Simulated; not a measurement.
# Zn8Pd8, a composed functional: a self-consistent calculation at fixed positions

Program: an electronic-structure code (development build), plane waves with its own PAW datasets. The cell is a slab in vacuum. It was generated, and needn't be a real material.

## Input

Lengths are in Å, energies in eV and positions fractional. Keys for the starting density, mixing and convergence are left out.

```yaml
crystal:
  lattice:
    - [5.247897, 0.0, 0.0]
    - [-2.105643, 4.847774, 0.0]
    - [0.0, 0.0, 23.78721144]
  atoms:
    - { symbol: Zn, position: [0.567232, 0.816829, 0.35733487], spin: 0.0 }
    - { symbol: Zn, position: [0.967359, 0.54075, 0.44061973], spin: 0.0 }
    - { symbol: Zn, position: [0.228705, 0.281255, 0.53175521], spin: 0.0 }
    - { symbol: Zn, position: [0.469735, 0.991213, 0.64266514], spin: 0.0 }
    - { symbol: Zn, position: [0.118973, 0.337374, 0.36234873], spin: 0.0 }
    - { symbol: Zn, position: [0.456915, 0.084312, 0.44482753], spin: 0.0 }
    - { symbol: Zn, position: [0.724218, 0.734113, 0.54629172], spin: 0.0 }
    - { symbol: Zn, position: [0.010745, 0.511208, 0.63215451], spin: 0.0 }
    - { symbol: Pd, position: [0.165283, 0.944436, 0.36233024], spin: 1.0 }
    - { symbol: Pd, position: [0.361291, 0.590948, 0.45125164], spin: 1.0 }
    - { symbol: Pd, position: [0.6916, 0.252349, 0.53083378], spin: 1.0 }
    - { symbol: Pd, position: [0.043294, 0.069912, 0.63975073], spin: 1.0 }
    - { symbol: Pd, position: [0.667973, 0.351283, 0.35887008], spin: 1.0 }
    - { symbol: Pd, position: [0.997177, 0.063959, 0.4393707], spin: 1.0 }
    - { symbol: Pd, position: [0.205168, 0.757741, 0.53967238], spin: 1.0 }
    - { symbol: Pd, position: [0.484029, 0.448251, 0.62154183], spin: 1.0 }
kpoints:
  mp_grid: { grid: [4, 4, 1], shift: [0.5, 0.5, 0.0] }
magnetization:
  spin_polarized: true
scf:
  occupations: { method: fermi_dirac }
hamiltonian:
  pseudopotentials: { kind: paw }
  xc:
    exchange: { pbe: { weight: 1.0, kappa: 0.894, mu: 0.1535 } }
    correlation: pbe
efield:
  axis: 3
  dipole_correction: true
  amplitude: 0.282
basis:
  ecutwfc: 420
```

## Result

- Free energy: -81699.8671 eV per cell, -5106.2417 eV per atom (its zero depends on the PAW datasets)
- Energy extrapolated to zero smearing: -81699.7929 eV per cell
- Valence electrons: 240
- k-points at the start of the run: 8
- Spin: collinear, with every site's spin moment under 0.01 μB

Electrons near each atom are the smooth valence density's integral over a sphere (radii in Å: Zn 1.40, Pd 1.40). The spheres may overlap, only waves up to 11 Å⁻¹ are summed, and the values aren't ionic charges.

| Atom | Electrons |
|---|---|
| Zn 1 | 11.33 |
| Zn 2 | 12.32 |
| Zn 3 | 11.66 |
| Zn 4 | 11.25 |
| Zn 5 | 12.01 |
| Zn 6 | 11.89 |
| Zn 7 | 11.49 |
| Zn 8 | 11.33 |
| Pd 9 | 17.78 |
| Pd 10 | 17.89 |
| Pd 11 | 17.42 |
| Pd 12 | 17.33 |
| Pd 13 | 17.38 |
| Pd 14 | 17.81 |
| Pd 15 | 17.45 |
| Pd 16 | 17.52 |

Long-wave Fourier components of the smooth valence density, as its integral over the cell times exp(-iG·r), in electrons:

| h k l | d, Å | Re | Im |
|---|---|---|---|
| 0 0 1 | 23.787 | -192 | -8.47 |
| 0 0 2 | 11.894 | 79.7 | 11.2 |
| 0 0 3 | 7.929 | 23.1 | -7.58 |
| 0 0 4 | 5.947 | -60.0 | 1.72 |
| 0 1 0 | 4.848 | 0.98 | -16.6 |
| 1 0 0 | 4.813 | 2.12 | -23.2 |
| 0 0 5 | 4.757 | 29.3 | 1.80 |
| 0 1 1 | 4.750 | 2.20 | 8.05 |
| 0 1 -1 | 4.750 | 1.86 | 14.6 |
| 1 0 1 | 4.718 | -0.79 | 18.0 |
| 1 0 -1 | 4.718 | -2.54 | 20.3 |
| 0 1 2 | 4.489 | -7.25 | 7.73 |
| 0 1 -2 | 4.489 | -8.44 | -6.61 |
| 1 0 2 | 4.462 | 1.83 | -4.88 |

This state isn't known to be the ground state.
